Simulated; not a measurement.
# Pb4Cr2O9, a composed functional: a self-consistent calculation at fixed positions

Program: an electronic-structure code (development build), plane waves with its own PAW datasets. The cell is a crystal's, with a point defect. It was generated, and needn't be a real material.

## Input

Lengths are in Å, energies in eV and positions fractional. Keys for the starting density, mixing and convergence are left out.

```yaml
crystal:
  lattice:
    - [0.101126, 5.420782, 0.012677]
    - [6.956531, -2.585646, 0.03843]
    - [3.002613, 0.039767, -6.24557]
  atoms:
    - { symbol: Pb, position: [0.475037, 0.959693, 0.771698] }
    - { symbol: Pb, position: [0.517078, 0.038577, 0.229447] }
    - { symbol: Pb, position: [0.856291, 0.71756, 0.611907] }
    - { symbol: Pb, position: [0.145863, 0.288449, 0.38454] }
    - { symbol: Cr, position: [0.172785, 0.335835, 0.841844] }
    - { symbol: Cr, position: [0.833501, 0.661365, 0.157328] }
    - { symbol: O, position: [0.093293, 0.187605, 0.097331] }
    - { symbol: O, position: [0.904795, 0.812413, 0.903802] }
    - { symbol: O, position: [0.291496, 0.5944, 0.79417] }
    - { symbol: O, position: [0.696477, 0.40327, 0.201377] }
    - { symbol: O, position: [0.385788, 0.290252, 0.735187] }
    - { symbol: O, position: [0.094436, 0.713475, 0.267192] }
    - { symbol: O, position: [0.904268, 0.283013, 0.731042] }
    - { symbol: O, position: [0.739275, 0.00255, 0.49937] }
    - { symbol: O, position: [0.256963, 0.003144, 0.494867] }
kpoints:
  mp_grid: { grid: [4, 3, 3], shift: [0.0, 0.0, 0.0] }
magnetization:
  spin_polarized: false
scf:
  occupations: { method: fermi_dirac }
  lower_state_search: "off"
hamiltonian:
  pseudopotentials: { kind: paw }
  xc: { exchange: { b88: 0.21, slater: 0.79 }, correlation: pbe }
basis:
  ecutwfc: 420
```

## Result

- Free energy: -57990.4933 eV per cell, -3866.0329 eV per atom (its zero depends on the PAW datasets)
- Energy extrapolated to zero smearing: -57990.4618 eV per cell
- Valence electrons: 138
- k-points at the start of the run: 19
- Spin: not polarised

Electrons near each atom are the smooth valence density's integral over a sphere (radii in Å: Pb 1.40, Cr 1.40, O 0.95). The spheres may overlap, only waves up to 11 Å⁻¹ are summed, and the values aren't ionic charges.

| Atom | Electrons |
|---|---|
| Pb 1 | 11.97 |
| Pb 2 | 11.98 |
| Pb 3 | 11.92 |
| Pb 4 | 11.92 |
| Cr 5 | 17.16 |
| Cr 6 | 15.88 |
| O 7 | 5.69 |
| O 8 | 5.68 |
| O 9 | 5.60 |
| O 10 | 5.58 |
| O 11 | 5.75 |
| O 12 | 5.65 |
| O 13 | 5.62 |
| O 14 | 5.64 |
| O 15 | 5.65 |

Long-wave Fourier components of the smooth valence density, as its integral over the cell times exp(-iG·r), in electrons:

| h k l | d, Å | Re | Im |
|---|---|---|---|
| 0 1 0 | 6.332 | 7.10 | -5.61 |
| 0 0 1 | 6.265 | -1.58 | 5.21 |
| 0 1 1 | 5.885 | -8.60 | -0.67 |
| 1 0 0 | 5.045 | 13.3 | -4.37 |
| 1 -1 0 | 4.920 | 5.54 | -3.61 |
| 1 0 1 | 4.294 | 12.4 | -3.66 |
| 1 -1 -1 | 4.235 | 19.9 | -4.58 |
| 0 1 -1 | 3.727 | -12.1 | 1.54 |
| 1 0 -1 | 3.644 | -11.0 | 3.87 |
| 1 -1 1 | 3.585 | -16.3 | 3.95 |
| 1 1 1 | 3.523 | -6.27 | -2.40 |
| 0 2 1 | 3.489 | -24.1 | -4.90 |
| 0 1 2 | 3.455 | 25.4 | 5.45 |
| 1 -2 -1 | 3.407 | -14.0 | -1.18 |

This state isn't known to be the ground state.
